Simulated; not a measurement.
# Si2Ba2, PBE: a self-consistent calculation at fixed positions

Program: an electronic-structure code (development build), plane waves with its own PAW datasets. The cell is strained, with displaced atoms. It was generated, and needn't be a real material.

## Input

Lengths are in Å, energies in eV and positions fractional. Keys for the starting density, mixing and convergence are left out.

```yaml
crystal:
  lattice:
    - [4.864591, 0.026633, 0.046558]
    - [2.400593, -5.689702, -0.073697]
    - [-0.037794, -0.066132, -4.057288]
  atoms:
    - { symbol: Si, position: [0.572153, 0.882882, 0.266311] }
    - { symbol: Si, position: [0.444513, 0.122147, 0.740393] }
    - { symbol: Ba, position: [0.857432, 0.284995, 0.238989] }
    - { symbol: Ba, position: [0.140725, 0.714703, 0.759286] }
kpoints:
  mp_grid: { grid: [4, 3, 5], shift: [0.0, 0.5, 0.5] }
magnetization:
  spin_polarized: false
scf:
  occupations: { method: fermi_dirac }
  lower_state_search: "off"
hamiltonian:
  pseudopotentials: { kind: paw }
  xc: pbe
basis:
  ecutwfc: 420
```

## Result

- Free energy: -13172.2880 eV per cell, -3293.0720 eV per atom (its zero depends on the PAW datasets)
- Energy extrapolated to zero smearing: -13172.2706 eV per cell
- Valence electrons: 28
- k-points at the start of the run: 31
- Spin: not polarised

Electrons near each atom are the smooth valence density's integral over a sphere (radii in Å: Si 1.40, Ba 1.40). The spheres may overlap, only waves up to 11 Å⁻¹ are summed, and the values aren't ionic charges.

| Atom | Electrons |
|---|---|
| Si 1 | 3.35 |
| Si 2 | 3.35 |
| Ba 3 | 7.45 |
| Ba 4 | 7.45 |

Long-wave Fourier components of the smooth valence density, as its integral over the cell times exp(-iG·r), in electrons:

| h k l | d, Å | Re | Im |
|---|---|---|---|
| 0 1 0 | 5.700 | 1.24 | -0.07 |
| 1 0 0 | 4.491 | 3.14 | 0.28 |
| 1 1 0 | 4.457 | 2.94 | 0.35 |
| 0 0 1 | 4.055 | 0.30 | 0.01 |
| 0 1 1 | 3.357 | -6.10 | -0.13 |
| 0 1 -1 | 3.254 | 5.33 | -0.05 |
| 1 0 -1 | 3.056 | -6.04 | 0.03 |
| 1 -1 0 | 3.010 | -6.98 | 0.01 |
| 1 1 -1 | 3.005 | 6.69 | -0.05 |
| 1 1 1 | 2.993 | -5.72 | 0.01 |
| 1 2 0 | 2.979 | -6.98 | 0.04 |
| 1 0 1 | 2.965 | 6.56 | -0.03 |
| 0 2 0 | 2.850 | -5.73 | -0.01 |
| 1 -1 -1 | 2.462 | -2.88 | 0.02 |

This state isn't known to be the ground state.
